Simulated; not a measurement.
# Cl6CdPtBr, r2SCAN: a self-consistent calculation at fixed positions

Program: an electronic-structure code (development build), plane waves with its own PAW datasets. The cell is a crystal's, with a point defect. It was generated, and needn't be a real material.

## Input

Lengths are in Å, energies in eV and positions fractional. Keys for the starting density, mixing and convergence are left out.

```yaml
crystal:
  lattice:
    - [6.522611, 0.012367, -0.031545]
    - [-3.250596, 5.687572, 0.013622]
    - [-3.287778, 1.88937, 6.207016]
  atoms:
    - { symbol: Cl, position: [0.2481, 0.07665, 0.781115] }
    - { symbol: Cl, position: [0.900323, 0.377356, 0.776455] }
    - { symbol: Cl, position: [0.621459, 0.747658, 0.78727] }
    - { symbol: Cl, position: [0.761061, 0.926643, 0.211529] }
    - { symbol: Cl, position: [0.073399, 0.634041, 0.208569] }
    - { symbol: Cl, position: [0.380051, 0.254065, 0.210137] }
    - { symbol: Cd, position: [0.501497, 0.492417, 0.497488] }
    - { symbol: Pt, position: [0.991544, 0.9934, 0.995701] }
    - { symbol: Br, position: [0.15044, 0.818915, 0.507829] }
kpoints:
  mp_grid: { grid: [4, 4, 3], shift: [0.0, 0.5, 0.5] }
magnetization:
  spin_polarized: false
scf:
  occupations: { method: gaussian, width: 0.0218 }
  lower_state_search: "off"
hamiltonian:
  pseudopotentials: { kind: paw }
  xc: r2scan
basis:
  ecutwfc: 500
```

## Result

- Free energy: -30101.6778 eV per cell, -3344.6309 eV per atom (its zero depends on the PAW datasets)
- Energy extrapolated to zero smearing: -30101.6749 eV per cell
- Valence electrons: 87
- k-points at the start of the run: 24
- Spin: not polarised

Electrons near each atom are the smooth valence density's integral over a sphere (radii in Å: Cl 1.28, Cd 1.40, Pt 1.40, Br 1.40). The spheres may overlap, only waves up to 11 Å⁻¹ are summed, and the values aren't ionic charges.

| Atom | Electrons |
|---|---|
| Cl 1 | 6.12 |
| Cl 2 | 6.16 |
| Cl 3 | 6.16 |
| Cl 4 | 6.18 |
| Cl 5 | 6.21 |
| Cl 6 | 6.16 |
| Cd 7 | 18.36 |
| Pt 8 | 16.85 |
| Br 9 | 5.93 |

Long-wave Fourier components of the smooth valence density, as its integral over the cell times exp(-iG·r), in electrons:

| h k l | d, Å | Re | Im |
|---|---|---|---|
| 0 0 1 | 6.192 | 0.30 | 0.64 |
| 0 1 0 | 5.445 | 2.07 | 4.67 |
| 1 -1 -1 | 5.418 | 2.13 | 6.05 |
| 1 0 0 | 5.409 | 2.72 | -2.44 |
| 1 0 -1 | 4.858 | 30.2 | 4.44 |
| 0 1 1 | 4.853 | 30.9 | -2.15 |
| 1 -1 0 | 4.810 | 30.9 | -6.35 |
| 1 -1 -2 | 3.602 | 24.5 | -4.50 |
| 0 1 -1 | 3.600 | 24.5 | -2.17 |
| 1 0 1 | 3.577 | 23.3 | 3.77 |
| 1 1 0 | 3.286 | 18.7 | 2.35 |
| 1 -2 -1 | 3.275 | 16.1 | -3.03 |
| 2 -1 -1 | 3.261 | 17.6 | -0.38 |
| 1 0 -2 | 3.120 | -1.14 | -1.50 |

This state isn't known to be the ground state.
